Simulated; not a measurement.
# ZrF6Li2ScNi5, PBE: a self-consistent calculation at fixed positions

Program: an electronic-structure code (development build), plane waves with its own PAW datasets. The cell is a stack of two films. It was generated, and needn't be a real material.

## Input

Lengths are in Å, energies in eV and positions fractional. Keys for the starting density, mixing and convergence are left out.

```yaml
crystal:
  lattice:
    - [5.043015, -0.028451, -0.040941]
    - [2.546145, -4.086728, 0.06815]
    - [-0.07656, -0.191358, 9.27786]
  atoms:
    - { symbol: Zr, position: [0.874436, 0.535921, 0.337055] }
    - { symbol: F, position: [0.188006, 0.214681, 0.468567] }
    - { symbol: F, position: [0.526752, 0.550745, 0.466878] }
    - { symbol: F, position: [0.862719, 0.877527, 0.471259] }
    - { symbol: F, position: [0.183763, 0.540196, 0.197374] }
    - { symbol: F, position: [0.542224, 0.866954, 0.199974] }
    - { symbol: F, position: [0.868398, 0.224015, 0.19391] }
    - { symbol: Li, position: [0.19721, 0.867881, 0.067843] }
    - { symbol: Li, position: [0.509616, 0.219369, 0.067939] }
    - { symbol: Sc, position: [0.017623, 0.781904, 0.65422] }
    - { symbol: Ni, position: [0.498236, 0.291373, 0.847576] }
    - { symbol: Ni, position: [0.992349, 0.303452, 0.848064] }
    - { symbol: Ni, position: [0.507572, 0.786425, 0.854695] }
    - { symbol: Ni, position: [0.342511, 0.124535, 0.654995] }
    - { symbol: Ni, position: [0.672693, 0.461097, 0.642088] }
kpoints:
  mp_grid: { grid: [4, 5, 2], shift: [0.5, 0.0, 0.5] }
magnetization:
  spin_polarized: false
scf:
  occupations: { method: fermi_dirac }
  lower_state_search: "off"
hamiltonian:
  pseudopotentials: { kind: paw }
  xc: pbe
basis:
  ecutwfc: 420
```

## Result

- Free energy: -40785.8346 eV per cell, -2719.0556 eV per atom (its zero depends on the PAW datasets)
- Energy extrapolated to zero smearing: -40785.7183 eV per cell
- Valence electrons: 161
- k-points at the start of the run: 20
- Spin: not polarised

Electrons near each atom are the smooth valence density's integral over a sphere (radii in Å: Zr 1.40, F 0.96, Li 1.40, Sc 1.40, Ni 1.38). The spheres may overlap, only waves up to 11 Å⁻¹ are summed, and the values aren't ionic charges.

| Atom | Electrons |
|---|---|
| Zr 1 | 10.55 |
| F 2 | 6.83 |
| F 3 | 6.82 |
| F 4 | 6.83 |
| F 5 | 6.74 |
| F 6 | 6.76 |
| F 7 | 6.73 |
| Li 8 | 3.01 |
| Li 9 | 3.33 |
| Sc 10 | 10.00 |
| Ni 11 | 17.82 |
| Ni 12 | 17.74 |
| Ni 13 | 17.82 |
| Ni 14 | 18.13 |
| Ni 15 | 18.38 |

Long-wave Fourier components of the smooth valence density, as its integral over the cell times exp(-iG·r), in electrons:

| h k l | d, Å | Re | Im |
|---|---|---|---|
| 0 0 1 | 9.271 | -9.57 | 43.8 |
| 0 0 2 | 4.635 | -25.4 | 6.68 |
| 1 1 0 | 4.310 | -13.2 | -25.8 |
| 1 0 0 | 4.263 | -18.3 | 5.39 |
| 0 1 0 | 4.070 | -14.5 | -19.8 |
| 1 0 -1 | 3.928 | -12.2 | 18.2 |
| 1 1 1 | 3.921 | 15.5 | -1.46 |
| 1 1 -1 | 3.896 | -10.7 | -0.34 |
| 1 0 1 | 3.821 | -4.46 | -26.6 |
| 0 1 1 | 3.786 | 23.0 | -4.80 |
| 0 1 -1 | 3.669 | -14.2 | -5.41 |
| 1 0 -2 | 3.196 | 7.82 | 0.44 |
| 1 1 2 | 3.169 | 17.3 | -0.82 |
| 1 1 -2 | 3.143 | -1.79 | 14.5 |

This state isn't known to be the ground state.
